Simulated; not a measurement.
# V4, a composed functional: a self-consistent calculation at fixed positions

Program: an electronic-structure code (development build), plane waves with its own PAW datasets. The cell is strained, with displaced atoms. It was generated, and needn't be a real material.

## Input

Lengths are in Å, energies in eV and positions fractional. Keys for the starting density, mixing and convergence are left out.

```yaml
crystal:
  lattice:
    - [-2.993715, 0.021394, 2.964486]
    - [3.004899, -0.002503, 2.975671]
    - [-0.011949, 2.945633, 0.009445]
  atoms:
    - { symbol: V, position: [0.007298, 0.008616, 0.995867] }
    - { symbol: V, position: [0.005977, 0.483355, 0.498036] }
    - { symbol: V, position: [0.499792, 0.011139, 0.504116] }
    - { symbol: V, position: [0.497727, 0.50623, 0.013382] }
kpoints:
  mp_grid: { grid: [3, 3, 5], shift: [0, 0, 0] }
magnetization:
  spin_polarized: false
scf:
  occupations: { method: fermi_dirac, width: 0.1081 }
hamiltonian:
  pseudopotentials: { kind: paw }
  xc:
    exchange: pbe
    correlation: pbe
    exx: { coeff: 0.358, omega: 0.223 }
basis:
  ecutwfc: 420
```

## Result

The hybrid ran on the mesh above. Its free energy and density were then corrected to a 4×4×6 mesh, by adding the change that a PBE run showed between the two meshes.

- Free energy: -11640.9982 eV per cell, -2910.2496 eV per atom (its zero depends on the PAW datasets)
- Valence electrons: 52
- k-points at the start of the run: 23
- Spin: not polarised

Electrons near each atom are the smooth valence density's integral over a sphere (radii in Å: V 1.40). The spheres may overlap, only waves up to 11 Å⁻¹ are summed, and the values aren't ionic charges.

| Atom | Electrons |
|---|---|
| V 1 | 12.57 |
| V 2 | 12.57 |
| V 3 | 12.56 |
| V 4 | 12.55 |

Long-wave Fourier components of the smooth valence density, as its integral over the cell times exp(-iG·r), in electrons:

| h k l | d, Å | Re | Im |
|---|---|---|---|
| 0 1 0 | 4.229 | 0.02 | -1.96 |
| 1 0 0 | 4.213 | -0.02 | -1.02 |
| 1 -1 0 | 2.999 | 0.10 | 1.11 |
| 1 1 0 | 2.970 | -0.01 | -1.03 |
| 0 0 1 | 2.946 | -0.03 | -0.37 |
| 1 0 1 | 2.426 | 0.02 | 0.34 |
| 0 1 -1 | 2.418 | -0.03 | 0.09 |
| 0 1 1 | 2.416 | 0.04 | 2.12 |
| 1 0 -1 | 2.402 | 0.02 | -0.64 |
| 0 2 0 | 2.114 | 23.6 | -0.70 |
| 1 -1 1 | 2.110 | 23.7 | -0.48 |
| 2 0 0 | 2.106 | 23.7 | -0.80 |
| 1 1 1 | 2.098 | 23.5 | -1.17 |
| 1 -1 -1 | 2.093 | 23.4 | 0.37 |

This state isn't known to be the ground state.
